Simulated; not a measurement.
# YTe2, PBEsol: a self-consistent calculation at fixed positions

Program: an electronic-structure code (development build), plane waves with its own PAW datasets. The cell is a crystal's, with a point defect. It was generated, and needn't be a real material.

## Input

Lengths are in Å, energies in eV and positions fractional. Keys for the starting density, mixing and convergence are left out.

```yaml
crystal:
  lattice:
    - [-2.969795, -0.001026, 2.963515]
    - [2.932643, 0.018246, 2.926364]
    - [0.019272, 5.867084, 0.01722]
  atoms:
    - { symbol: "Y", position: [0.065129, 0.997879, 0.512936] }
    - { symbol: Te, position: [0.963012, 0.990529, 0.003277] }
    - { symbol: Te, position: [0.520885, 0.49554, 0.515639] }
kpoints:
  mp_grid: { grid: [4, 4, 3], shift: [0.5, 0.0, 0.5] }
magnetization:
  spin_polarized: false
scf:
  occupations: { method: fermi_dirac }
  lower_state_search: "off"
hamiltonian:
  pseudopotentials: { kind: paw }
  xc: pbesol
basis:
  ecutwfc: 420
```

## Result

- Free energy: -17600.4766 eV per cell, -5866.8255 eV per atom (its zero depends on the PAW datasets)
- Energy extrapolated to zero smearing: -17600.4301 eV per cell
- Valence electrons: 43
- k-points at the start of the run: 24
- Spin: not polarised

Electrons near each atom are the smooth valence density's integral over a sphere (radii in Å: Y 1.40, Te 1.40). The spheres may overlap, only waves up to 11 Å⁻¹ are summed, and the values aren't ionic charges.

| Atom | Electrons |
|---|---|
| Y 1 | 8.95 |
| Te 2 | 14.05 |
| Te 3 | 14.27 |

Long-wave Fourier components of the smooth valence density, as the integral over the cell of the density times exp(-iG·r), in electrons:

| h k l | d, Å | Re | Im |
|---|---|---|---|
| 0 0 1 | 5.867 | -8.45 | 1.76 |
| 1 0 0 | 4.196 | 6.25 | 1.42 |
| 0 1 0 | 4.143 | 6.99 | 0.46 |
| 1 0 -1 | 3.413 | 14.8 | 4.18 |
| 1 0 1 | 3.412 | 15.1 | 2.65 |
| 0 1 1 | 3.398 | 14.8 | 0.09 |
| 0 1 -1 | 3.370 | 14.6 | 1.55 |
| 1 -1 0 | 2.951 | 23.0 | -1.96 |
| 1 1 0 | 2.945 | 22.8 | -0.24 |
| 0 0 2 | 2.933 | 23.2 | -3.00 |
| 1 -1 -1 | 2.643 | -4.38 | 3.58 |
| 1 1 1 | 2.638 | -4.11 | 5.92 |
| 1 -1 1 | 2.629 | -3.74 | 5.51 |
| 1 1 -1 | 2.626 | -4.63 | 3.93 |

This state isn't known to be the ground state.
